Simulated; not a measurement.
# Si2ThOs2, HSE06: a self-consistent calculation at fixed positions

Program: an electronic-structure code (development build), plane waves with its own PAW datasets. The cell is strained, with displaced atoms. It was generated, and needn't be a real material.

## Input

Lengths are in Å, energies in eV and positions fractional. Keys for the starting density, mixing and convergence are left out.

```yaml
crystal:
  lattice:
    - [0.027736, 4.152722, -0.232755]
    - [4.234677, 0.027736, -0.015184]
    - [2.148983, 2.362722, -5.139161]
  atoms:
    - { symbol: Si, position: [0.367543, 0.339972, 0.26677] }
    - { symbol: Si, position: [0.664964, 0.620576, 0.726327] }
    - { symbol: Th, position: [0.894624, 0.919051, 0.022072] }
    - { symbol: Os, position: [0.735699, 0.311206, 0.455467] }
    - { symbol: Os, position: [0.30014, 0.721761, 0.496743] }
kpoints:
  mp_grid: { grid: [3, 3, 2], shift: [0, 0, 0] }
magnetization:
  spin_polarized: false
scf:
  occupations: { method: fermi_dirac, width: 0.0335 }
hamiltonian:
  pseudopotentials: { kind: paw }
  xc: hse06
basis:
  ecutwfc: 420
```

## Result

The hybrid ran on the mesh above. Its free energy and density were then corrected to a 5×5×4 mesh, by adding the change that a PBE run showed between the two meshes.

- Free energy: -37281.8705 eV per cell, -7456.3741 eV per atom (its zero depends on the PAW datasets)
- Valence electrons: 52
- k-points at the start of the run: 10
- Spin: not polarised

Electrons near each atom are the smooth valence density's integral over a sphere (radii in Å: Si 1.40, Th 1.40, Os 1.40). The spheres may overlap, only waves up to 11 Å⁻¹ are summed, and the values aren't ionic charges.

| Atom | Electrons |
|---|---|
| Si 1 | 4.30 |
| Si 2 | 3.95 |
| Th 3 | 8.70 |
| Os 4 | 15.40 |
| Os 5 | 15.41 |

Long-wave Fourier components of the smooth valence density, as its integral over the cell times exp(-iG·r), in electrons:

| h k l | d, Å | Re | Im |
|---|---|---|---|
| 0 0 1 | 4.992 | -18.4 | -5.00 |
| 1 0 1 | 3.977 | 9.97 | 3.59 |
| 0 1 1 | 3.907 | 6.32 | 1.97 |
| 0 1 0 | 3.890 | -3.61 | 3.27 |
| 1 0 0 | 3.679 | -2.15 | 4.14 |
| 1 1 1 | 2.977 | -14.2 | 4.56 |
| 1 -1 0 | 2.939 | -10.2 | 0.18 |
| 1 0 2 | 2.744 | -3.09 | -0.35 |
| 1 1 2 | 2.656 | 17.3 | 3.53 |
| 0 1 2 | 2.624 | 3.41 | 0.78 |
| 1 -1 1 | 2.619 | 15.2 | 1.93 |
| 0 1 -1 | 2.609 | 9.22 | 0.13 |
| 0 0 2 | 2.496 | 14.4 | 3.42 |
| 1 1 0 | 2.468 | 14.6 | -1.08 |

This state isn't known to be the ground state.
